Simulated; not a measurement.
# Cu2ZnSnS4, a composed functional: a self-consistent calculation at fixed positions

Program: an electronic-structure code (development build), plane waves with its own PAW datasets. The cell matches entry 4328658 of the Crystallography Open Database, at 0.979 times its volume per atom.

## Input

Lengths are in Å, energies in eV and positions fractional. Keys for the starting density, mixing and convergence are left out.

```yaml
crystal:
  lattice:
    - [0.0, 5.395977, 0.0]
    - [5.395977, 0.0, 0.0]
    - [2.697988, 2.697988, -5.386643]
  atoms:
    - { symbol: Cu, position: [0.0, 0.0, 0.0] }
    - { symbol: Cu, position: [0.75, 0.25, 0.5] }
    - { symbol: Zn, position: [0.25, 0.75, 0.5] }
    - { symbol: Sn, position: [0.5, 0.5, 0.0] }
    - { symbol: S, position: [0.37161, 0.88441, 0.74358] }
    - { symbol: S, position: [0.11559, 0.11519, 0.25642] }
    - { symbol: S, position: [0.88481, 0.37201, 0.74358] }
    - { symbol: S, position: [0.62799, 0.62839, 0.25642] }
kpoints:
  mp_grid: { grid: [4, 4, 4], shift: [0.0, 0.0, 0.5] }
magnetization:
  spin_polarized: false
scf:
  occupations: { method: methfessel_paxton, width: 0.0229 }
  lower_state_search: "off"
hamiltonian:
  pseudopotentials: { kind: paw }
  xc: { exchange: r2scan, correlation: pbe }
basis:
  ecutwfc: 500
```

## Result

- Free energy: -26253.0392 eV per cell, -3281.6299 eV per atom (its zero depends on the PAW datasets)
- Energy extrapolated to zero smearing: -26253.0392 eV per cell
- Valence electrons: 88
- k-points at the start of the run: 12
- Spin: not polarised

Electrons near each atom are the smooth valence density's integral over a sphere (radii in Å: Cu 1.40, Zn 1.40, Sn 1.40, S 1.32). The spheres may overlap, only waves up to 11 Å⁻¹ are summed, and the values aren't ionic charges.

| Atom | Electrons |
|---|---|
| Cu 1 | 18.73 |
| Cu 2 | 18.74 |
| Zn 3 | 11.53 |
| Sn 4 | 12.39 |
| S 5 | 5.52 |
| S 6 | 5.52 |
| S 7 | 5.52 |
| S 8 | 5.52 |

Long-wave Fourier components of the smooth valence density, as its integral over the cell times exp(-iG·r), in electrons:

| h k l | d, Å | Re | Im |
|---|---|---|---|
| 0 0 1 | 5.387 | 0.11 | 0.00 |
| 0 1 1 | 4.825 | 6.64 | 6.78 |
| 1 0 1 | 4.825 | 6.64 | -6.78 |
| 0 1 0 | 4.825 | 6.64 | -6.78 |
| 1 0 0 | 4.825 | 6.64 | 6.78 |
| 1 1 1 | 3.816 | 0.14 | 0.00 |
| 1 -1 0 | 3.816 | 0.14 | 0.00 |
| 1 1 2 | 3.114 | 46.6 | 11.2 |
| 1 -1 1 | 3.114 | 46.6 | -11.2 |
| 1 -1 -1 | 3.114 | 46.6 | 11.2 |
| 1 1 0 | 3.114 | 46.6 | -11.2 |
| 0 1 2 | 2.990 | 6.30 | -6.22 |
| 1 0 2 | 2.990 | 6.30 | 6.22 |
| 0 1 -1 | 2.990 | 6.30 | 6.22 |

This state isn't known to be the ground state.
